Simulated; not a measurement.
# S7Se, r2SCAN: a self-consistent calculation at fixed positions

Program: an electronic-structure code (development build), plane waves with its own PAW datasets. The cell is a crystal's, with a point defect. It was generated, and needn't be a real material.

## Input

Lengths are in Å, energies in eV and positions fractional. Keys for the starting density, mixing and convergence are left out.

```yaml
crystal:
  lattice:
    - [-3.181051, 5.628467, 2.91876]
    - [2.875954, -2.876377, 5.65671]
    - [2.81006, 2.665087, -0.072698]
  atoms:
    - { symbol: S, position: [0.003382, 0.996285, 0.986662] }
    - { symbol: S, position: [0.980934, 0.488915, 0.512729] }
    - { symbol: S, position: [0.491297, 0.758713, 0.758369] }
    - { symbol: Se, position: [0.501847, 0.249677, 0.259575] }
    - { symbol: S, position: [0.250352, 0.383627, 0.887217] }
    - { symbol: S, position: [0.222854, 0.860496, 0.366503] }
    - { symbol: S, position: [0.745388, 0.129134, 0.621636] }
    - { symbol: S, position: [0.727188, 0.646872, 0.154088] }
kpoints:
  mp_grid: { grid: [3, 3, 5], shift: [0.0, 0.5, 0.5] }
magnetization:
  spin_polarized: false
scf:
  occupations: { method: fermi_dirac }
  lower_state_search: "off"
hamiltonian:
  pseudopotentials: { kind: paw }
  xc: r2scan
total_charge: 1
basis:
  ecutwfc: 500
```

## Result

- Free energy: -11816.3129 eV per cell, -1477.0391 eV per atom (its zero depends on the PAW datasets)
- Energy extrapolated to zero smearing: -11816.2358 eV per cell
- Valence electrons: 57
- k-points at the start of the run: 23
- Spin: not polarised

Electrons near each atom are the smooth valence density's integral over a sphere (radii in Å: S 1.32, Se 1.40). The spheres may overlap, only waves up to 11 Å⁻¹ are summed, and the values aren't ionic charges.

| Atom | Electrons |
|---|---|
| S 1 | 4.75 |
| S 2 | 4.74 |
| S 3 | 4.75 |
| Se 4 | 14.45 |
| S 5 | 4.75 |
| S 6 | 4.76 |
| S 7 | 4.80 |
| S 8 | 4.73 |

Long-wave Fourier components of the smooth valence density, as its integral over the cell times exp(-iG·r), in electrons:

| h k l | d, Å | Re | Im |
|---|---|---|---|
| 0 1 0 | 6.850 | 0.20 | -8.92 |
| 1 0 0 | 6.814 | -9.55 | 0.40 |
| 1 -1 0 | 5.344 | -0.01 | -8.99 |
| 1 1 0 | 4.442 | 0.97 | 9.27 |
| 0 0 1 | 3.782 | -0.77 | -8.94 |
| 1 0 1 | 3.660 | 0.42 | 7.79 |
| 0 2 0 | 3.425 | -9.73 | 0.87 |
| 2 0 0 | 3.407 | 8.74 | -1.34 |
| 0 1 1 | 3.368 | -7.59 | 1.15 |
| 1 -2 0 | 3.313 | 8.71 | -1.60 |
| 1 -1 1 | 3.311 | -8.28 | 0.70 |
| 2 -1 0 | 3.301 | -0.39 | 7.85 |
| 0 1 -1 | 3.256 | 8.40 | 0.78 |
| 1 1 1 | 3.151 | 8.51 | -0.47 |

This state isn't known to be the ground state.
